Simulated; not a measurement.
# C2SiH6, a composed functional: a self-consistent calculation at fixed positions

Program: an electronic-structure code (development build), plane waves with its own PAW datasets. The system is an isolated atom, molecule or cluster in a periodic box.

## Input

Lengths are in Å, energies in eV and positions fractional. Keys for the starting density, mixing and convergence are left out.

```yaml
crystal:
  lattice:
    - [15.221025, 0.0, 0.0]
    - [0.0, 15.342109, 0.0]
    - [0.0, 0.0, 14.858411]
  atoms:
    - { symbol: C, position: [0.577882305, 0.435514079, 0.548991665] }
    - { symbol: Si, position: [0.515682353, 0.462278833, 0.466157584] }
    - { symbol: C, position: [0.445348443, 0.566905058, 0.47915084] }
    - { symbol: H, position: [0.618746794, 0.378244274, 0.540227332] }
    - { symbol: H, position: [0.58675413, 0.471859491, 0.60944244] }
    - { symbol: H, position: [0.503614703, 0.412138716, 0.39055756] }
    - { symbol: H, position: [0.381253206, 0.554091359, 0.448114581] }
    - { symbol: H, position: [0.480146113, 0.621755726, 0.442590375] }
    - { symbol: H, position: [0.444511791, 0.582195783, 0.550263641] }
kpoints:
  mp_grid: { grid: [1, 1, 1], shift: [0.0, 0.0, 0.0] }
magnetization:
  spin_polarized: false
scf:
  occupations: { method: fermi_dirac }
  lower_state_search: "off"
hamiltonian:
  pseudopotentials: { kind: paw }
  xc: { exchange: { rpbe: 0.52, rpw86: 0.48 }, correlation: lyp }
basis:
  ecutwfc: 420
```

## Result

- Free energy: -1246.5952 eV per cell, -138.5106 eV per atom (its zero depends on the PAW datasets)
- Energy extrapolated to zero smearing: -1246.5952 eV per cell
- Valence electrons: 18
- k-points at the start of the run: 1
- Spin: not polarised

Electrons near each atom are the smooth valence density's integral over a sphere (radii in Å: C 1.06, Si 1.40, H 0.66). The spheres may overlap, only waves up to 11 Å⁻¹ are summed, and the values aren't ionic charges.

| Atom | Electrons |
|---|---|
| C 1 | 4.42 |
| Si 2 | 4.46 |
| C 3 | 4.42 |
| H 4 | 0.87 |
| H 5 | 0.89 |
| H 6 | 0.80 |
| H 7 | 0.86 |
| H 8 | 0.82 |
| H 9 | 0.88 |

Long-wave Fourier components of the smooth valence density, as its integral over the cell times exp(-iG·r), in electrons:

| h k l | d, Å | Re | Im |
|---|---|---|---|
| 0 1 0 | 15.342 | -15.9 | -0.76 |
| 1 0 0 | 15.221 | -16.1 | 1.02 |
| 0 0 1 | 14.858 | -16.6 | -0.17 |
| 1 1 0 | 10.805 | 16.5 | -0.32 |
| 1 -1 0 | 10.805 | 11.8 | -1.44 |
| 0 1 1 | 10.673 | 15.3 | 0.63 |
| 0 1 -1 | 10.673 | 14.0 | 0.44 |
| 1 0 1 | 10.632 | 13.6 | -0.49 |
| 1 0 -1 | 10.632 | 16.1 | -1.17 |
| 1 1 1 | 8.739 | -14.7 | 0.35 |
| 1 1 -1 | 8.739 | -15.9 | 0.36 |
| 1 -1 1 | 8.739 | -9.24 | 0.58 |
| 1 -1 -1 | 8.739 | -12.5 | 1.53 |
| 0 2 0 | 7.671 | 10.5 | 1.28 |

This state isn't known to be the ground state.
